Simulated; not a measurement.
# CrN, a composed functional: a self-consistent calculation at fixed positions

Program: an electronic-structure code (development build), plane waves with its own PAW datasets. The cell is strained, with displaced atoms. It was generated, and needn't be a real material.

## Input

Lengths are in Å, energies in eV and positions fractional. Keys for the starting density, mixing and convergence are left out.

```yaml
crystal:
  lattice:
    - [-0.038907, 2.143357, 2.102576]
    - [2.103916, -0.027886, 2.091556]
    - [2.110616, 2.139036, -0.034586]
  atoms:
    - { symbol: Cr, position: [0.007405, 0.987266, 0.98166] }
    - { symbol: "N", position: [0.496628, 0.477181, 0.551993] }
kpoints:
  mp_grid: { grid: [7, 7, 7], shift: [0.5, 0.5, 0.5] }
magnetization:
  spin_polarized: false
scf:
  occupations: { method: fermi_dirac }
  lower_state_search: "off"
hamiltonian:
  pseudopotentials: { kind: paw }
  xc: { exchange: { b88: 0.7, rpbe: 0.3 }, correlation: lda }
basis:
  ecutwfc: 420
```

## Result

- Free energy: -3800.5198 eV per cell, -1900.2599 eV per atom (its zero depends on the PAW datasets)
- Energy extrapolated to zero smearing: -3800.4584 eV per cell
- Valence electrons: 19
- k-points at the start of the run: 172
- Spin: not polarised

Electrons near each atom are the smooth valence density's integral over a sphere (radii in Å: Cr 1.40, N 1.02). The spheres may overlap, only waves up to 11 Å⁻¹ are summed, and the values aren't ionic charges.

| Atom | Electrons |
|---|---|
| Cr 1 | 13.77 |
| N 2 | 4.95 |

Long-wave Fourier components of the smooth valence density, as its integral over the cell times exp(-iG·r), in electrons:

| h k l | d, Å | Re | Im |
|---|---|---|---|
| 1 0 0 | 2.482 | 5.28 | -0.45 |
| 0 0 1 | 2.476 | 5.38 | 1.91 |
| 0 1 0 | 2.465 | 5.27 | 0.23 |
| 1 1 1 | 2.422 | 5.15 | 1.67 |
| 1 0 1 | 2.155 | 9.40 | -0.21 |
| 0 1 1 | 2.126 | 9.20 | 0.95 |
| 1 1 0 | 2.114 | 9.29 | 0.61 |
| 1 -1 0 | 1.525 | 5.67 | -0.71 |
| 0 1 -1 | 1.518 | 5.55 | 0.34 |
| 1 0 -1 | 1.516 | 5.52 | -0.35 |
| 1 1 2 | 1.502 | 5.27 | 0.67 |
| 2 1 1 | 1.501 | 5.51 | 0.31 |
| 1 2 1 | 1.483 | 5.30 | 0.97 |
| 1 -1 1 | 1.302 | 2.85 | 0.20 |

This state isn't known to be the ground state.
